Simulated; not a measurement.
# K2Ge2Al2, a composed functional: a self-consistent calculation at fixed positions

Program: an electronic-structure code (development build), plane waves with its own PAW datasets. The cell is a known structure type with other elements put in, at an estimated volume. It was generated, and needn't be a real material.

## Input

Lengths are in Å, energies in eV and positions fractional. Keys for the starting density, mixing and convergence are left out.

```yaml
crystal:
  lattice:
    - [4.508551, 0.0, 0.0]
    - [0.0, 4.508551, 0.0]
    - [0.0, 0.0, 8.041549]
  atoms:
    - { symbol: K, position: [0.25, 0.25, 0.618] }
    - { symbol: K, position: [0.75, 0.75, 0.382] }
    - { symbol: Ge, position: [0.25, 0.25, 0.217] }
    - { symbol: Ge, position: [0.75, 0.75, 0.783] }
    - { symbol: Al, position: [0.75, 0.25, 0.0] }
    - { symbol: Al, position: [0.25, 0.75, 0.0] }
kpoints:
  mp_grid: { grid: [2, 2, 1], shift: [0, 0, 0] }
magnetization:
  spin_polarized: false
scf:
  occupations: { method: fermi_dirac }
hamiltonian:
  pseudopotentials: { kind: paw }
  xc: { preset: r2scan0, exx: 0.257 }
basis:
  ecutwfc: 500
```

## Result

The hybrid ran on the mesh above. Its free energy and density were then corrected to a 4×4×3 mesh, by adding the change that an r2SCAN run showed between the two meshes.

- Free energy: -12769.5533 eV per cell, -2128.2589 eV per atom (its zero depends on the PAW datasets)
- Valence electrons: 52
- k-points at the start of the run: 3
- Spin: not polarised

Electrons near each atom are the smooth valence density's integral over a sphere (radii in Å: K 1.40, Ge 1.40, Al 1.40). The spheres may overlap, only waves up to 11 Å⁻¹ are summed, and the values aren't ionic charges.

| Atom | Electrons |
|---|---|
| K 1 | 7.85 |
| K 2 | 7.85 |
| Ge 3 | 12.82 |
| Ge 4 | 12.82 |
| Al 5 | 1.74 |
| Al 6 | 1.74 |

Long-wave Fourier components of the smooth valence density, as its integral over the cell times exp(-iG·r), in electrons:

| h k l | d, Å | Re | Im |
|---|---|---|---|
| 0 0 1 | 8.041 | -1.60 | 0.00 |
| 0 0 2 | 4.021 | -17.4 | 0.00 |
| 0 1 1 | 3.933 | -13.5 | 0.00 |
| 0 1 -1 | 3.933 | 13.5 | 0.00 |
| 1 0 1 | 3.933 | -13.5 | 0.00 |
| 1 0 -1 | 3.933 | 13.5 | 0.00 |
| 1 1 0 | 3.188 | -29.6 | 0.00 |
| 1 -1 0 | 3.188 | 29.6 | 0.00 |
| 0 1 2 | 3.001 | -17.8 | 0.00 |
| 0 1 -2 | 3.001 | 17.8 | 0.00 |
| 1 0 2 | 3.001 | -17.8 | 0.00 |
| 1 0 -2 | 3.001 | 17.8 | 0.00 |
| 1 1 1 | 2.964 | 4.32 | 0.00 |
| 1 1 -1 | 2.964 | 4.32 | 0.00 |

This state isn't known to be the ground state.
